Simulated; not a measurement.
# Co2B2, PBE: a self-consistent calculation at fixed positions

Program: an electronic-structure code (development build), plane waves with its own PAW datasets. The cell is a crystal's, with a point defect. It was generated, and needn't be a real material.

## Input

Lengths are in Å, energies in eV and positions fractional. Keys for the starting density, mixing and convergence are left out.

```yaml
crystal:
  lattice:
    - [0.003235, 3.600421, 0.003112]
    - [3.591892, 0.003235, 0.001922]
    - [1.794951, 1.797598, -4.886031]
  atoms:
    - { symbol: Co, position: [0.76298, 0.250412, 0.498522] }
    - { symbol: Co, position: [0.235802, 0.681439, 0.489202] }
    - { symbol: B, position: [0.272975, 0.342208, 0.266782] }
    - { symbol: B, position: [0.552805, 0.599613, 0.784715] }
kpoints:
  mp_grid: { grid: [5, 5, 4], shift: [0.5, 0.5, 0.5] }
magnetization:
  spin_polarized: false
scf:
  occupations: { method: fermi_dirac }
  lower_state_search: "off"
hamiltonian:
  pseudopotentials: { kind: paw }
  xc: pbe
basis:
  ecutwfc: 420
```

## Result

- Free energy: -10559.6624 eV per cell, -2639.9156 eV per atom (its zero depends on the PAW datasets)
- Energy extrapolated to zero smearing: -10559.5674 eV per cell
- Valence electrons: 40
- k-points at the start of the run: 50
- Spin: not polarised

Electrons near each atom are the smooth valence density's integral over a sphere (radii in Å: Co 1.39, B 1.15). The spheres may overlap, only waves up to 11 Å⁻¹ are summed, and the values aren't ionic charges.

| Atom | Electrons |
|---|---|
| Co 1 | 16.93 |
| Co 2 | 16.82 |
| B 3 | 2.81 |
| B 4 | 2.30 |

Long-wave Fourier components of the smooth valence density, as the integral over the cell of the density times exp(-iG·r), in electrons:

| h k l | d, Å | Re | Im |
|---|---|---|---|
| 0 0 1 | 4.888 | -29.6 | -1.24 |
| 1 0 0 | 3.381 | 0.75 | -1.04 |
| 1 0 1 | 3.377 | -5.32 | -1.02 |
| 0 1 0 | 3.373 | -7.63 | -1.64 |
| 0 1 1 | 3.370 | 4.03 | 1.64 |
| 1 1 1 | 2.545 | -19.4 | -4.45 |
| 1 -1 0 | 2.541 | -20.4 | 5.49 |
| 0 0 2 | 2.444 | 20.7 | 2.25 |
| 1 0 -1 | 2.418 | -0.30 | 0.88 |
| 0 1 -1 | 2.415 | 5.25 | 1.06 |
| 1 0 2 | 2.414 | 4.14 | 0.59 |
| 0 1 2 | 2.412 | -4.65 | -1.85 |
| 1 1 0 | 2.259 | 19.4 | 4.19 |
| 1 1 2 | 2.256 | 19.0 | 5.73 |

This state isn't known to be the ground state. Spin polarisation was switched off, and a magnetic state may lie much lower.
